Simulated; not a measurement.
# S6Cu3Cr3, a composed functional: a self-consistent calculation at fixed positions

Program: an electronic-structure code (development build), plane waves with its own PAW datasets. The cell is a slab in vacuum. It was generated, and needn't be a real material.

## Input

Lengths are in Å, energies in eV and positions fractional. Keys for the starting density, mixing and convergence are left out.

```yaml
crystal:
  lattice:
    - [6.538609, 0.0, 0.0]
    - [-0.83716, 3.243429, 0.0]
    - [0.0, 0.0, 25.34640779]
  atoms:
    - { symbol: S, position: [0.172576, 0.889031, 0.33535324] }
    - { symbol: S, position: [0.11395, 0.23231, 0.46426073] }
    - { symbol: S, position: [0.965488, 0.651202, 0.58290204] }
    - { symbol: S, position: [0.643363, 0.532821, 0.40712122] }
    - { symbol: S, position: [0.641744, 0.977575, 0.53779622] }
    - { symbol: S, position: [0.537019, 0.413215, 0.66464676] }
    - { symbol: Cu, position: [0.524471, 0.029887, 0.35973945] }
    - { symbol: Cu, position: [0.44297, 0.369911, 0.48292803] }
    - { symbol: Cu, position: [0.35776, 0.866403, 0.59292367] }
    - { symbol: Cr, position: [0.959142, 0.175147, 0.37332165] }
    - { symbol: Cr, position: [0.85831, 0.625044, 0.49632063] }
    - { symbol: Cr, position: [0.795461, 0.096141, 0.62086658] }
kpoints:
  mp_grid: { grid: [3, 6, 1], shift: [0.5, 0.0, 0.0] }
magnetization:
  spin_polarized: false
scf:
  occupations: { method: fermi_dirac }
  lower_state_search: "off"
hamiltonian:
  pseudopotentials: { kind: paw }
  xc:
    exchange: { pbe: { weight: 1.0, kappa: 0.841, mu: 0.145 } }
    correlation: pbesol
efield:
  axis: 3
  dipole_correction: true
basis:
  ecutwfc: 420
```

## Result

- Free energy: -35204.2101 eV per cell, -2933.6842 eV per atom (its zero depends on the PAW datasets)
- Energy extrapolated to zero smearing: -35203.9291 eV per cell
- Valence electrons: 135
- k-points at the start of the run: 10
- Spin: not polarised

Electrons near each atom are the smooth valence density's integral over a sphere (radii in Å: S 1.32, Cu 1.40, Cr 1.40). The spheres may overlap, only waves up to 11 Å⁻¹ are summed, and the values aren't ionic charges.

| Atom | Electrons |
|---|---|
| S 1 | 5.37 |
| S 2 | 5.39 |
| S 3 | 5.62 |
| S 4 | 5.54 |
| S 5 | 5.55 |
| S 6 | 5.10 |
| Cu 7 | 18.78 |
| Cu 8 | 18.71 |
| Cu 9 | 18.30 |
| Cr 10 | 13.25 |
| Cr 11 | 13.51 |
| Cr 12 | 13.56 |

Long-wave Fourier components of the smooth valence density, as the integral over the cell of the density times exp(-iG·r), in electrons:

| h k l | d, Å | Re | Im |
|---|---|---|---|
| 0 0 1 | 25.346 | -108 | -7.11 |
| 0 0 2 | 12.673 | 45.9 | 5.97 |
| 0 0 3 | 8.449 | 10.4 | 3.76 |
| 0 0 4 | 6.337 | -30.4 | -13.6 |
| 1 0 0 | 6.331 | -21.8 | 9.88 |
| 1 0 1 | 6.142 | 15.4 | -8.67 |
| 1 0 -1 | 6.142 | 18.5 | -6.70 |
| 1 0 2 | 5.664 | -6.73 | 2.97 |
| 1 0 -2 | 5.664 | -5.92 | 1.49 |
| 0 0 5 | 5.069 | 13.4 | 13.0 |
| 1 0 3 | 5.066 | 2.71 | 3.00 |
| 1 0 -3 | 5.066 | -6.55 | 3.52 |
| 1 0 4 | 4.479 | -3.51 | -3.58 |
| 1 0 -4 | 4.479 | 8.86 | -5.75 |

This state isn't known to be the ground state. Spin polarisation was switched off, and a magnetic state may lie much lower.
